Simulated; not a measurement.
# K2Tl2As2, PBE with spin-orbit coupling: a self-consistent calculation at fixed positions

Program: an electronic-structure code (development build), plane waves with its own PAW datasets. The cell is a known structure type with other elements put in, then strained and with its atoms displaced. It was generated, and needn't be a real material.

## Input

Lengths are in Å, energies in eV and positions fractional. Keys for the starting density, mixing and convergence are left out.

```yaml
crystal:
  lattice:
    - [4.154546, -0.002295, -0.022726]
    - [-2.07926, 3.608451, -0.021034]
    - [-0.071003, -0.116876, 13.066228]
  atoms:
    - { symbol: K, position: [0.342501, 0.673808, 0.001724] }
    - { symbol: K, position: [0.666156, 0.339095, 0.504557] }
    - { symbol: Tl, position: [0.999952, 0.989242, 0.286845] }
    - { symbol: Tl, position: [0.999664, 0.980381, 0.78086] }
    - { symbol: As, position: [0.354737, 0.709849, 0.681105] }
    - { symbol: As, position: [0.662132, 0.300589, 0.169664] }
kpoints:
  mp_grid: { grid: [5, 5, 2], shift: [0.5, 0.5, 0.0] }
magnetization:
  noncollinear: true
  spin_orbit: true
scf:
  occupations: { method: fermi_dirac }
hamiltonian:
  pseudopotentials: { kind: paw_fr }
  xc: pbe
basis:
  ecutwfc: 420
```

## Result

- Free energy: -35748.5472 eV per cell, -5958.0912 eV per atom (its zero depends on the PAW datasets)
- Energy extrapolated to zero smearing: -35748.4656 eV per cell
- Valence electrons: 74
- k-points at the start of the run: 26
- Spin: spinor wavefunctions, with every site's spin moment under 0.01 μB

Electrons near each atom are the smooth valence density's integral over a sphere (radii in Å: K 1.40, Tl 1.40, As 1.40). The spheres may overlap, only waves up to 11 Å⁻¹ are summed, and the values aren't ionic charges.

| Atom | Electrons |
|---|---|
| K 1 | 7.85 |
| K 2 | 7.84 |
| Tl 3 | 11.30 |
| Tl 4 | 11.38 |
| As 5 | 13.99 |
| As 6 | 13.89 |

Long-wave Fourier components of the smooth valence density, as its integral over the cell times exp(-iG·r), in electrons:

| h k l | d, Å | Re | Im |
|---|---|---|---|
| 0 0 1 | 13.064 | 0.49 | 0.71 |
| 0 0 2 | 6.532 | -21.3 | -13.4 |
| 0 0 3 | 4.355 | 0.48 | -2.93 |
| 0 1 0 | 3.607 | 4.33 | 2.00 |
| 1 -1 0 | 3.602 | -3.29 | -1.34 |
| 1 0 0 | 3.598 | -2.41 | 0.84 |
| 0 1 -1 | 3.493 | 18.7 | -0.09 |
| 1 0 -1 | 3.485 | -16.5 | -0.42 |
| 1 -1 -1 | 3.473 | 13.6 | 2.17 |
| 1 -1 1 | 3.472 | -15.7 | 2.27 |
| 0 1 1 | 3.461 | -19.4 | 0.85 |
| 1 0 1 | 3.453 | 15.3 | -2.52 |
| 0 0 4 | 3.266 | 14.0 | 7.69 |
| 0 1 -2 | 3.182 | -13.7 | -13.4 |

This state isn't known to be the ground state.
